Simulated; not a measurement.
# Li6Sm2Bi4, PBE: a self-consistent calculation at fixed positions

Program: an electronic-structure code (development build), plane waves with its own PAW datasets. The cell is a known structure type with other elements put in, at an estimated volume. It was generated, and needn't be a real material.

## Input

Lengths are in Å, energies in eV and positions fractional. Keys for the starting density, mixing and convergence are left out.

```yaml
crystal:
  lattice:
    - [2.35298814, 4.07549956, 0.0]
    - [7.05896645, -4.07549956, 0.0]
    - [0.0, 0.0, 7.45035831]
  atoms:
    - { symbol: Li, position: [0.0, 0.3333, 0.647] }
    - { symbol: Li, position: [0.5, 0.8333, 0.647] }
    - { symbol: Li, position: [0.0, 0.6667, 0.353] }
    - { symbol: Li, position: [0.5, 0.1667, 0.353] }
    - { symbol: Li, position: [0.0, 0.0, 0.5] }
    - { symbol: Li, position: [0.5, 0.5, 0.5] }
    - { symbol: Sm, position: [0.0, 0.0, 0.0], spin: 5.0 }
    - { symbol: Sm, position: [0.5, 0.5, 0.0], spin: -5.0 }
    - { symbol: Bi, position: [0.0, 0.3333, 0.24492] }
    - { symbol: Bi, position: [0.5, 0.8333, 0.24492] }
    - { symbol: Bi, position: [0.0, 0.6667, 0.75508] }
    - { symbol: Bi, position: [0.5, 0.1667, 0.75508] }
kpoints:
  mp_grid: { grid: [4, 3, 3], shift: [0.0, 0.0, 0.5] }
magnetization:
  spin_polarized: true
scf:
  occupations: { method: gaussian, width: 0.0476 }
hamiltonian:
  pseudopotentials: { kind: paw }
  xc: pbe
basis:
  ecutwfc: 420
```

## Result

- Free energy: -67311.4044 eV per cell, -5609.2837 eV per atom (its zero depends on the PAW datasets)
- Energy extrapolated to zero smearing: -67311.3969 eV per cell
- Valence electrons: 110
- k-points at the start of the run: 15
- Spin: collinear
- Total spin moment of the cell: about 0.0 μB

Electrons near each atom are the smooth valence density's integral over a sphere (radii in Å: Li 1.40, Sm 1.40, Bi 1.40). The spheres may overlap, only waves up to 11 Å⁻¹ are summed, and the values aren't ionic charges. The spin moments are the program's own, from other spheres that don't overlap.

| Atom | Electrons | Spin moment, μB |
|---|---|---|
| Li 1 | 2.71 | -0.01 |
| Li 2 | 2.71 | 0.01 |
| Li 3 | 2.71 | -0.01 |
| Li 4 | 2.71 | 0.01 |
| Li 5 | 2.49 | 0.00 |
| Li 6 | 2.49 | 0.00 |
| Sm 7 | 13.71 | 5.60 |
| Sm 8 | 13.71 | -5.60 |
| Bi 9 | 13.00 | 0.02 |
| Bi 10 | 13.00 | -0.02 |
| Bi 11 | 13.00 | 0.02 |
| Bi 12 | 13.00 | -0.02 |

Long-wave Fourier components of the smooth valence density, as its integral over the cell times exp(-iG·r), in electrons:

| h k l | d, Å | Re | Im |
|---|---|---|---|
| 0 0 1 | 7.450 | 18.2 | 0.00 |
| 1 -1 0 | 4.075 | 1.17 | 0.00 |
| 1 1 0 | 4.075 | 1.17 | 0.00 |
| 0 2 0 | 4.075 | 1.17 | 0.00 |
| 0 0 2 | 3.725 | -16.3 | 0.00 |
| 1 -1 1 | 3.575 | 45.0 | 0.00 |
| 1 -1 -1 | 3.575 | -8.91 | 0.00 |
| 1 1 1 | 3.575 | -8.91 | 0.00 |
| 1 1 -1 | 3.575 | 45.0 | 0.00 |
| 0 2 1 | 3.575 | 45.0 | 0.00 |
| 0 2 -1 | 3.575 | -8.86 | 0.00 |
| 1 1 2 | 2.750 | 27.1 | 0.00 |
| 1 1 -2 | 2.750 | 42.1 | 0.00 |
| 1 -1 2 | 2.750 | 42.1 | 0.00 |

This state isn't known to be the ground state. An open f shell has many self-consistent states, and a run often ends in a higher one.
